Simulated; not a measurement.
# Bi2Te2Se, a composed functional: a self-consistent calculation at fixed positions

Program: an electronic-structure code (development build), plane waves with its own PAW datasets. The cell is a known structure type with other elements put in, at an estimated volume. It was generated, and needn't be a real material.

## Input

Lengths are in Å, energies in eV and positions fractional. Keys for the starting density, mixing and convergence are left out.

```yaml
crystal:
  lattice:
    - [0.0, -2.220619, 3.73214]
    - [0.90922, -2.02595, -3.73214]
    - [10.371518, 0.0, 0.0]
  atoms:
    - { symbol: Bi, position: [0.608, 0.216, 0.176] }
    - { symbol: Bi, position: [0.392, 0.784, 0.824] }
    - { symbol: Te, position: [0.212, 0.424, 0.364] }
    - { symbol: Te, position: [0.788, 0.576, 0.636] }
    - { symbol: Se, position: [0.0, 0.0, 0.0] }
kpoints:
  mp_grid: { grid: [3, 3, 1], shift: [0, 0, 0] }
magnetization:
  spin_polarized: false
scf:
  occupations: { method: fermi_dirac }
hamiltonian:
  pseudopotentials: { kind: paw }
  xc: { preset: r2scan0, exx: 0.124 }
basis:
  ecutwfc: 500
```

## Result

The hybrid ran on the mesh above. Its free energy and density were then corrected to a 5×5×2 mesh, by adding the change that an r2SCAN run showed between the two meshes.

- Free energy: -44288.4306 eV per cell, -8857.6861 eV per atom (its zero depends on the PAW datasets)
- Valence electrons: 78
- k-points at the start of the run: 4
- Spin: not polarised

Electrons near each atom are the smooth valence density's integral over a sphere (radii in Å: Bi 1.40, Te 1.40, Se 1.40). The spheres may overlap, only waves up to 11 Å⁻¹ are summed, and the values aren't ionic charges.

| Atom | Electrons |
|---|---|
| Bi 1 | 12.61 |
| Bi 2 | 12.61 |
| Te 3 | 14.01 |
| Te 4 | 14.01 |
| Se 5 | 15.00 |

Long-wave Fourier components of the smooth valence density, as its integral over the cell times exp(-iG·r), in electrons:

| h k l | d, Å | Re | Im |
|---|---|---|---|
| 0 0 1 | 10.064 | 8.00 | 0.00 |
| 0 0 2 | 5.032 | -3.55 | 0.00 |
| 0 1 1 | 3.732 | 2.69 | 0.00 |
| 1 0 0 | 3.732 | 2.69 | 0.00 |
| 1 -1 0 | 3.732 | 2.69 | 0.00 |
| 1 0 1 | 3.649 | -3.19 | 0.00 |
| 0 1 0 | 3.649 | -3.20 | 0.00 |
| 1 -1 -1 | 3.649 | -3.19 | 0.00 |
| 1 0 -1 | 3.366 | 7.69 | 0.00 |
| 0 1 2 | 3.366 | 7.69 | 0.00 |
| 1 -1 1 | 3.366 | 7.69 | 0.00 |
| 0 0 3 | 3.355 | 11.8 | 0.00 |
| 1 0 2 | 3.192 | 45.8 | 0.00 |
| 0 1 -1 | 3.192 | 45.8 | 0.00 |

This state isn't known to be the ground state.
